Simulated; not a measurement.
# F6Fe2, PBE with spin-orbit coupling: a self-consistent calculation at fixed positions

Program: an electronic-structure code (development build), plane waves with its own PAW datasets. The cell is a known structure type with other elements put in, at an estimated volume. It was generated, and needn't be a real material.

## Input

Lengths are in Å, energies in eV and positions fractional. Keys for the starting density, mixing and convergence are left out.

```yaml
crystal:
  lattice:
    - [5.467851, 0.0, 0.0]
    - [-2.309766, 4.463623, 0.0]
    - [-2.309766, 1.634198, 4.153714]
  atoms:
    - { symbol: F, position: [0.75, 0.62, 0.25] }
    - { symbol: F, position: [0.75, 0.88, 0.62] }
    - { symbol: F, position: [0.75, 0.25, 0.88] }
    - { symbol: F, position: [0.25, 0.38, 0.75] }
    - { symbol: F, position: [0.25, 0.12, 0.38] }
    - { symbol: F, position: [0.25, 0.75, 0.12] }
    - { symbol: Fe, position: [0.0, 0.0, 0.0], spin: 4, spin_axis: [-0.45958, 0.32516, 0.82647] }
    - { symbol: Fe, position: [0.5, 0.5, 0.5], spin: -4, spin_axis: [-0.45958, 0.32516, 0.82647] }
kpoints:
  mp_grid: { grid: [4, 4, 4], shift: [0.0, 0.0, 0.0] }
magnetization:
  noncollinear: true
  spin_orbit: true
scf:
  occupations: { method: fermi_dirac, width: 0.097 }
hamiltonian:
  pseudopotentials: { kind: paw_fr }
  xc: pbe
basis:
  ecutwfc: 420
```

## Result

- Free energy: -13812.3598 eV per cell, -1726.5450 eV per atom (its zero depends on the PAW datasets)
- Energy extrapolated to zero smearing: -13812.3596 eV per cell
- Valence electrons: 74
- k-points at the start of the run: 36
- Spin: spinor wavefunctions
- Total spin moment of the cell: about (0.0, 0.1, -0.1) μB

Electrons near each atom are the smooth valence density's integral over a sphere (radii in Å: F 0.96, Fe 1.40). The spheres may overlap, only waves up to 11 Å⁻¹ are summed, and the values aren't ionic charges. The spin moments are the program's own, under a smooth weight round each atom that overlaps its neighbours', so an atom can show some of a neighbour's spin and they needn't add up to the total.

| Atom | Electrons | Spin moment (x, y, z), μB |
|---|---|---|
| F 1 | 6.70 | 0.00, 0.01, 0.00 |
| F 2 | 6.70 | 0.00, 0.01, 0.00 |
| F 3 | 6.70 | 0.00, 0.01, 0.00 |
| F 4 | 6.70 | 0.00, 0.01, 0.00 |
| F 5 | 6.70 | 0.00, 0.01, 0.00 |
| F 6 | 6.70 | 0.00, 0.01, 0.00 |
| Fe 7 | 15.70 | -1.81, 1.29, 3.22 |
| Fe 8 | 15.70 | 1.78, -1.23, -3.26 |

Long-wave Fourier components of the smooth valence density, as its integral over the cell times exp(-iG·r), in electrons:

| h k l | d, Å | Re | Im |
|---|---|---|---|
| 0 1 1 | 3.689 | 28.7 | 0.00 |
| 1 0 -1 | 3.689 | 28.7 | 0.00 |
| 1 -1 0 | 3.689 | 28.7 | 0.00 |
| 1 0 1 | 2.716 | 17.1 | 0.00 |
| 1 1 0 | 2.716 | 17.1 | 0.00 |
| 2 -1 -1 | 2.716 | 17.1 | 0.00 |
| 0 1 -1 | 2.513 | 6.04 | 0.00 |
| 1 -1 -2 | 2.513 | 6.04 | 0.00 |
| 1 -2 -1 | 2.513 | 6.04 | 0.00 |
| 2 0 0 | 2.317 | -8.60 | 0.00 |
| 1 -1 1 | 2.209 | -21.6 | 0.00 |
| 0 1 2 | 2.209 | 21.6 | 0.00 |
| 1 1 -1 | 2.209 | 21.6 | 0.00 |
| 0 2 1 | 2.209 | -21.6 | 0.00 |

This state isn't known to be the ground state.
